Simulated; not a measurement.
# Sr2H2I2, a composed functional: a self-consistent calculation at fixed positions

Program: an electronic-structure code (development build), plane waves with its own PAW datasets. The cell is a known structure type with other elements put in, at an estimated volume. It was generated, and needn't be a real material.

## Input

Lengths are in Å, energies in eV and positions fractional. Keys for the starting density, mixing and convergence are left out.

```yaml
crystal:
  lattice:
    - [4.567722, 0.0, 0.0]
    - [0.0, 4.567722, 0.0]
    - [0.0, 0.0, 7.827619]
  atoms:
    - { symbol: Sr, position: [0.0, 0.5, 0.155] }
    - { symbol: Sr, position: [0.5, 0.0, 0.845] }
    - { symbol: H, position: [0.0, 0.0, 0.0] }
    - { symbol: H, position: [0.5, 0.5, 0.0] }
    - { symbol: I, position: [0.0, 0.5, 0.68] }
    - { symbol: I, position: [0.5, 0.0, 0.32] }
kpoints:
  mp_grid: { grid: [3, 3, 1], shift: [0, 0, 0] }
magnetization:
  spin_polarized: false
scf:
  occupations: { method: fermi_dirac }
hamiltonian:
  pseudopotentials: { kind: paw }
  xc:
    exchange: pbe
    correlation: pbe
    exx: { coeff: 0.239, omega: 0.296 }
total_charge: -2
basis:
  ecutwfc: 420
```

## Result

The hybrid ran on the mesh above. Its free energy and density were then corrected to a 4×4×3 mesh, by adding the change that a PBE run showed between the two meshes.

- Free energy: -22148.3763 eV per cell, -3691.3961 eV per atom (its zero depends on the PAW datasets)
- Valence electrons: 58
- k-points at the start of the run: 3
- Spin: not polarised

Electrons near each atom are the smooth valence density's integral over a sphere (radii in Å: Sr 1.40, H 0.66, I 1.40). The spheres may overlap, only waves up to 11 Å⁻¹ are summed, and the values aren't ionic charges.

| Atom | Electrons |
|---|---|
| Sr 1 | 8.15 |
| Sr 2 | 8.15 |
| H 3 | 0.64 |
| H 4 | 0.64 |
| I 5 | 15.24 |
| I 6 | 15.24 |

Long-wave Fourier components of the smooth valence density, as its integral over the cell times exp(-iG·r), in electrons:

| h k l | d, Å | Re | Im |
|---|---|---|---|
| 0 0 1 | 7.828 | -1.57 | 0.00 |
| 0 1 1 | 3.945 | 0.00 | -12.4 |
| 0 1 -1 | 3.945 | 0.00 | 12.4 |
| 1 0 1 | 3.945 | 0.00 | 12.4 |
| 1 0 -1 | 3.945 | 0.00 | -12.4 |
| 0 0 2 | 3.914 | -18.1 | 0.00 |
| 1 1 0 | 3.230 | -29.9 | 0.00 |
| 1 -1 0 | 3.230 | -29.9 | 0.00 |
| 1 1 1 | 2.986 | 5.01 | 0.00 |
| 1 1 -1 | 2.986 | 5.01 | 0.00 |
| 1 -1 1 | 2.986 | 5.01 | 0.00 |
| 1 -1 -1 | 2.986 | 5.01 | 0.00 |
| 0 1 2 | 2.972 | 0.00 | 23.9 |
| 0 1 -2 | 2.972 | 0.00 | -23.9 |

This state isn't known to be the ground state.
